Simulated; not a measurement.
# Pt2F4, a composed functional: a self-consistent calculation at fixed positions

Program: an electronic-structure code (development build), plane waves with its own PAW datasets. The cell is a known structure type with other elements put in, at an estimated volume. It was generated, and needn't be a real material.

## Input

Lengths are in Å, energies in eV and positions fractional. Keys for the starting density, mixing and convergence are left out.

```yaml
crystal:
  lattice:
    - [4.935843, 0.0, 0.0]
    - [0.0, 4.935843, 0.0]
    - [0.0, 0.0, 3.370307]
  atoms:
    - { symbol: Pt, position: [0.0, 0.0, 0.0] }
    - { symbol: Pt, position: [0.5, 0.5, 0.5] }
    - { symbol: F, position: [0.302, 0.302, 0.0] }
    - { symbol: F, position: [0.198, 0.802, 0.5] }
    - { symbol: F, position: [0.698, 0.698, 0.0] }
    - { symbol: F, position: [0.802, 0.198, 0.5] }
kpoints:
  mp_grid: { grid: [2, 2, 4], shift: [0, 0, 0] }
magnetization:
  spin_polarized: false
scf:
  occupations: { method: fermi_dirac, width: 0.0262 }
hamiltonian:
  pseudopotentials: { kind: paw }
  xc: { preset: r2scan0, exx: 0.09 }
basis:
  ecutwfc: 500
```

## Result

The hybrid ran on the mesh above. Its free energy and density were then corrected to a 4×4×5 mesh, by adding the change that an r2SCAN run showed between the two meshes.

- Free energy: -28301.5822 eV per cell, -4716.9304 eV per atom (its zero depends on the PAW datasets)
- Valence electrons: 64
- k-points at the start of the run: 9
- Spin: not polarised

Electrons near each atom are the smooth valence density's integral over a sphere (radii in Å: Pt 1.40, F 0.96). The spheres may overlap, only waves up to 11 Å⁻¹ are summed, and the values aren't ionic charges.

| Atom | Electrons |
|---|---|
| Pt 1 | 16.78 |
| Pt 2 | 16.78 |
| F 3 | 6.72 |
| F 4 | 6.72 |
| F 5 | 6.72 |
| F 6 | 6.72 |

Long-wave Fourier components of the smooth valence density, as its integral over the cell times exp(-iG·r), in electrons:

| h k l | d, Å | Re | Im |
|---|---|---|---|
| 1 1 0 | 3.490 | 26.6 | 0.00 |
| 1 -1 0 | 3.490 | 26.6 | 0.00 |
| 0 1 1 | 2.783 | 13.5 | 0.00 |
| 0 1 -1 | 2.783 | 13.5 | 0.00 |
| 1 0 1 | 2.783 | 13.5 | 0.00 |
| 1 0 -1 | 2.783 | 13.5 | 0.00 |
| 0 2 0 | 2.468 | 2.48 | 0.00 |
| 2 0 0 | 2.468 | 2.48 | 0.00 |
| 1 1 1 | 2.424 | -16.9 | 0.00 |
| 1 1 -1 | 2.424 | -16.9 | 0.00 |
| 1 -1 1 | 2.424 | 16.9 | 0.00 |
| 1 -1 -1 | 2.424 | 16.9 | 0.00 |
| 1 2 0 | 2.207 | 10.2 | 0.00 |
| 1 -2 0 | 2.207 | -10.2 | 0.00 |

This state isn't known to be the ground state.
